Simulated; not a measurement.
# BeK4GaAs, PBE: a self-consistent calculation at fixed positions

Program: an electronic-structure code (development build), plane waves with its own PAW datasets. The cell is a crystal's, with a point defect. It was generated, and needn't be a real material.

## Input

Lengths are in Å, energies in eV and positions fractional. Keys for the starting density, mixing and convergence are left out.

```yaml
crystal:
  lattice:
    - [2.909195, 5.156958, 0.073003]
    - [-2.745467, 5.06243, -0.074594]
    - [0.168871, -3.407849, 8.687635]
  atoms:
    - { symbol: Be, position: [0.070512, 0.948609, 0.995553] }
    - { symbol: K, position: [0.36418, 0.425858, 0.151718] }
    - { symbol: K, position: [0.605696, 0.619618, 0.859206] }
    - { symbol: Ga, position: [0.097217, 0.022262, 0.255116] }
    - { symbol: As, position: [0.984948, 0.933589, 0.745903] }
    - { symbol: K, position: [0.161106, 0.217187, 0.590006] }
    - { symbol: K, position: [0.785253, 0.795924, 0.36933] }
kpoints:
  mp_grid: { grid: [4, 4, 2], shift: [0.5, 0.5, 0.0] }
magnetization:
  spin_polarized: false
scf:
  occupations: { method: fermi_dirac }
  lower_state_search: "off"
hamiltonian:
  pseudopotentials: { kind: paw }
  xc: pbe
basis:
  ecutwfc: 420
```

## Result

- Free energy: -14882.5086 eV per cell, -2126.0727 eV per atom (its zero depends on the PAW datasets)
- Energy extrapolated to zero smearing: -14882.4519 eV per cell
- Valence electrons: 66
- k-points at the start of the run: 16
- Spin: not polarised

Electrons near each atom are the smooth valence density's integral over a sphere (radii in Å: Be 1.31, K 1.40, Ga 1.40, As 1.40). The spheres may overlap, only waves up to 11 Å⁻¹ are summed, and the values aren't ionic charges.

| Atom | Electrons |
|---|---|
| Be 1 | 1.70 |
| K 2 | 7.87 |
| K 3 | 7.84 |
| Ga 4 | 11.93 |
| As 5 | 14.00 |
| K 6 | 7.87 |
| K 7 | 7.85 |

Long-wave Fourier components of the smooth valence density, as its integral over the cell times exp(-iG·r), in electrons:

| h k l | d, Å | Re | Im |
|---|---|---|---|
| 0 0 1 | 8.678 | -1.57 | 0.09 |
| 1 1 -1 | 5.014 | 9.02 | -3.04 |
| 1 0 0 | 4.963 | 18.5 | -5.92 |
| 0 1 0 | 4.753 | 16.3 | 5.50 |
| 1 1 0 | 4.752 | 12.5 | -3.05 |
| 0 1 -1 | 4.635 | -4.12 | 1.57 |
| 1 0 -1 | 4.608 | -2.47 | -4.19 |
| 0 0 2 | 4.339 | -23.1 | 0.99 |
| 1 0 1 | 4.061 | -15.7 | 3.53 |
| 1 1 -2 | 4.021 | -24.9 | 0.15 |
| 0 1 1 | 3.819 | -12.0 | 3.16 |
| 1 1 1 | 3.643 | 9.71 | 4.60 |
| 0 1 -2 | 3.642 | 0.36 | -7.14 |
| 1 0 -2 | 3.532 | 2.06 | 4.83 |

This state isn't known to be the ground state.
